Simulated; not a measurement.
# Cr3AlB4, LDA +U: a self-consistent calculation at fixed positions

Program: an electronic-structure code (development build), plane waves with its own PAW datasets. The cell is strained, with displaced atoms. It was generated, and needn't be a real material.

## Input

Lengths are in Å, energies in eV and positions fractional. Keys for the starting density, mixing and convergence are left out.

```yaml
crystal:
  lattice:
    - [2.900473, 0.005853, 0.007124]
    - [0.005897, 2.925902, -0.002032]
    - [0.019413, -0.005496, 7.889347]
  atoms:
    - { symbol: Cr, position: [0.491388, 0.003299, 0.010786] }
    - { symbol: Cr, position: [0.953553, 0.971055, 0.302967] }
    - { symbol: Cr, position: [0.951576, 0.029748, 0.694489] }
    - { symbol: Al, position: [0.494651, 0.54974, 0.48276] }
    - { symbol: B, position: [0.931658, 0.470841, 0.115863] }
    - { symbol: B, position: [0.03991, 0.498314, 0.877872] }
    - { symbol: B, position: [0.449888, 0.464362, 0.230376] }
    - { symbol: B, position: [0.482933, 0.448089, 0.786224] }
kpoints:
  mp_grid: { grid: [6, 6, 3], shift: [0.5, 0.0, 0.0] }
magnetization:
  spin_polarized: false
scf:
  occupations: { method: gaussian, width: 0.0101 }
  lower_state_search: "off"
hamiltonian:
  pseudopotentials: { kind: paw }
  xc: lda
  hubbard:
    projectors: all-electron-ortho-atomic
    sites: [{ species: Cr, l: d, u_eff: 1.4 }]
basis:
  ecutwfc: 420
```

## Result

- Free energy: -11078.3388 eV per cell, -1384.7923 eV per atom (its zero depends on the PAW datasets)
- Energy extrapolated to zero smearing: -11078.3386 eV per cell
- Valence electrons: 57
- k-points at the start of the run: 54
- Spin: not polarised

Electrons near each atom are the smooth valence density's integral over a sphere (radii in Å: Cr 1.40, Al 1.40, B 1.15). The spheres may overlap, only waves up to 11 Å⁻¹ are summed, and the values aren't ionic charges.

| Atom | Electrons |
|---|---|
| Cr 1 | 14.32 |
| Cr 2 | 14.57 |
| Cr 3 | 14.32 |
| Al 4 | 2.92 |
| B 5 | 3.69 |
| B 6 | 3.76 |
| B 7 | 3.69 |
| B 8 | 3.74 |

Eigenvalues of the Hubbard occupation matrices (for one spin):

- Cr 1 3d: 0.42 0.48 0.54 0.56 0.60
- Cr 2 3d: 0.41 0.51 0.54 0.61 0.67
- Cr 3 3d: 0.44 0.47 0.54 0.59 0.66

Long-wave Fourier components of the smooth valence density, as its integral over the cell times exp(-iG·r), in electrons:

| h k l | d, Å | Re | Im |
|---|---|---|---|
| 0 0 1 | 7.889 | 6.74 | -1.19 |
| 0 0 2 | 3.945 | -8.44 | -1.07 |
| 0 1 0 | 2.926 | 21.7 | -1.15 |
| 1 0 0 | 2.900 | 7.89 | 4.61 |
| 0 1 -1 | 2.745 | -1.97 | 0.02 |
| 0 1 1 | 2.742 | 4.26 | -1.25 |
| 1 0 1 | 2.727 | -12.6 | -1.53 |
| 1 0 -1 | 2.718 | -13.0 | -2.75 |
| 0 0 3 | 2.630 | 20.1 | -1.42 |
| 0 1 -2 | 2.352 | -0.76 | 1.84 |
| 0 1 2 | 2.348 | -4.62 | -1.13 |
| 1 0 2 | 2.342 | -16.8 | -2.81 |
| 1 0 -2 | 2.331 | -18.1 | -4.25 |
| 1 1 0 | 2.064 | 5.93 | 4.14 |

This state isn't known to be the ground state.
